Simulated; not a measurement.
# KCl, PBE: a self-consistent calculation at fixed positions

Program: an electronic-structure code (development build), plane waves with its own PAW datasets. The system is an isolated atom, molecule or cluster in a periodic box.

## Input

Lengths are in Å, energies in eV and positions fractional. Keys for the starting density, mixing and convergence are left out.

```yaml
crystal:
  lattice:
    - [8.456476, 0.0, 0.0]
    - [0.0, 13.485912, 0.0]
    - [0.0, 0.0, 11.303709]
  atoms:
    - { symbol: K, position: [0.75463, 0.670213, 0.009765] }
    - { symbol: Cl, position: [0.753811, 0.367383, 0.014254] }
kpoints:
  mp_grid: { grid: [1, 1, 1], shift: [0.0, 0.0, 0.0] }
magnetization:
  spin_polarized: false
scf:
  occupations: { method: fermi_dirac }
  lower_state_search: "off"
hamiltonian:
  pseudopotentials: { kind: paw }
  xc: pbe
basis:
  ecutwfc: 420
```

## Result

- Free energy: -2617.9481 eV per cell, -1308.9740 eV per atom (its zero depends on the PAW datasets)
- Energy extrapolated to zero smearing: -2617.9291 eV per cell
- Valence electrons: 16
- k-points at the start of the run: 1
- Spin: not polarised

Electrons near each atom are the smooth valence density's integral over a sphere (radii in Å: K 1.40, Cl 1.28). The spheres may overlap, only waves up to 11 Å⁻¹ are summed, and the values aren't ionic charges.

| Atom | Electrons |
|---|---|
| K 1 | 7.74 |
| Cl 2 | 6.10 |

Long-wave Fourier components of the smooth valence density, as its integral over the cell times exp(-iG·r), in electrons:

| h k l | d, Å | Re | Im |
|---|---|---|---|
| 0 1 0 | 13.486 | -8.93 | 1.46 |
| 0 0 1 | 11.304 | 15.2 | -1.14 |
| 0 1 1 | 8.663 | -8.50 | 2.21 |
| 0 1 -1 | 8.663 | -8.40 | 0.91 |
| 1 0 0 | 8.457 | 0.39 | 14.7 |
| 1 1 0 | 7.164 | -1.82 | -8.07 |
| 1 -1 0 | 7.164 | 1.39 | -8.21 |
| 1 0 1 | 6.771 | 1.41 | 13.9 |
| 1 0 -1 | 6.771 | -0.67 | 14.0 |
| 0 2 0 | 6.743 | -4.45 | 0.35 |
| 1 1 1 | 6.051 | -2.48 | -7.67 |
| 1 1 -1 | 6.051 | -1.29 | -7.64 |
| 1 -1 1 | 6.051 | 0.89 | -7.75 |
| 1 -1 -1 | 6.051 | 2.08 | -7.84 |

This state isn't known to be the ground state.
